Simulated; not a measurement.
# Na4S6Ge2, PBE: a self-consistent calculation at fixed positions

Program: an electronic-structure code (development build), plane waves with its own PAW datasets. The cell is disordered. It was generated, and needn't be a real material.

## Input

Lengths are in Å, energies in eV and positions fractional. Keys for the starting density, mixing and convergence are left out.

```yaml
crystal:
  lattice:
    - [6.199148, -0.350506, 0.14584]
    - [0.060714, 7.769262, 0.263361]
    - [-0.69992, 0.54589, 5.077999]
  atoms:
    - { symbol: Na, position: [0.70092, 0.417275, 0.893371] }
    - { symbol: Na, position: [0.094173, 0.837545, 0.045514] }
    - { symbol: Na, position: [0.487505, 0.607439, 0.334307] }
    - { symbol: Na, position: [0.499154, 0.059126, 0.894349] }
    - { symbol: S, position: [0.05999, 0.482699, 0.23286] }
    - { symbol: S, position: [0.023405, 0.276427, 0.64856] }
    - { symbol: S, position: [0.334667, 0.28935, 0.179166] }
    - { symbol: S, position: [0.173967, 0.961702, 0.525355] }
    - { symbol: S, position: [0.969392, 0.172555, 0.215742] }
    - { symbol: S, position: [0.764657, 0.906119, 0.33134] }
    - { symbol: Ge, position: [0.055455, 0.606836, 0.649525] }
    - { symbol: Ge, position: [0.684524, 0.772155, 0.770093] }
kpoints:
  mp_grid: { grid: [3, 3, 4], shift: [0.5, 0.5, 0.0] }
magnetization:
  spin_polarized: false
scf:
  occupations: { method: fermi_dirac }
  lower_state_search: "off"
hamiltonian:
  pseudopotentials: { kind: paw }
  xc: pbe
basis:
  ecutwfc: 420
```

## Result

- Free energy: -19945.9948 eV per cell, -1662.1662 eV per atom (its zero depends on the PAW datasets)
- Energy extrapolated to zero smearing: -19945.8863 eV per cell
- Valence electrons: 100
- k-points at the start of the run: 19
- Spin: not polarised

Electrons near each atom are the smooth valence density's integral over a sphere (radii in Å: Na 1.40, S 1.32, Ge 1.40). The spheres may overlap, only waves up to 11 Å⁻¹ are summed, and the values aren't ionic charges.

| Atom | Electrons |
|---|---|
| Na 1 | 8.39 |
| Na 2 | 8.40 |
| Na 3 | 8.32 |
| Na 4 | 8.35 |
| S 5 | 5.35 |
| S 6 | 5.18 |
| S 7 | 5.23 |
| S 8 | 5.20 |
| S 9 | 5.26 |
| S 10 | 5.27 |
| Ge 11 | 12.66 |
| Ge 12 | 12.74 |

Long-wave Fourier components of the smooth valence density, as its integral over the cell times exp(-iG·r), in electrons:

| h k l | d, Å | Re | Im |
|---|---|---|---|
| 0 1 0 | 7.696 | -5.35 | 14.8 |
| 1 0 0 | 6.164 | 9.29 | 4.39 |
| 0 0 1 | 5.073 | 4.26 | 9.90 |
| 1 -1 0 | 4.888 | 0.74 | -2.04 |
| 1 1 0 | 4.738 | -10.9 | 0.64 |
| 0 1 1 | 4.522 | -2.80 | -7.61 |
| 1 0 -1 | 4.154 | 3.90 | 5.41 |
| 0 1 -1 | 3.997 | 16.0 | -4.79 |
| 1 -1 -1 | 3.874 | -12.1 | -2.37 |
| 0 2 0 | 3.848 | -1.18 | -0.99 |
| 1 0 1 | 3.716 | -19.9 | 6.22 |
| 1 1 -1 | 3.470 | 1.79 | 18.8 |
| 1 1 1 | 3.454 | 2.86 | -16.9 |
| 1 -2 0 | 3.312 | 4.94 | -8.40 |

This state isn't known to be the ground state.
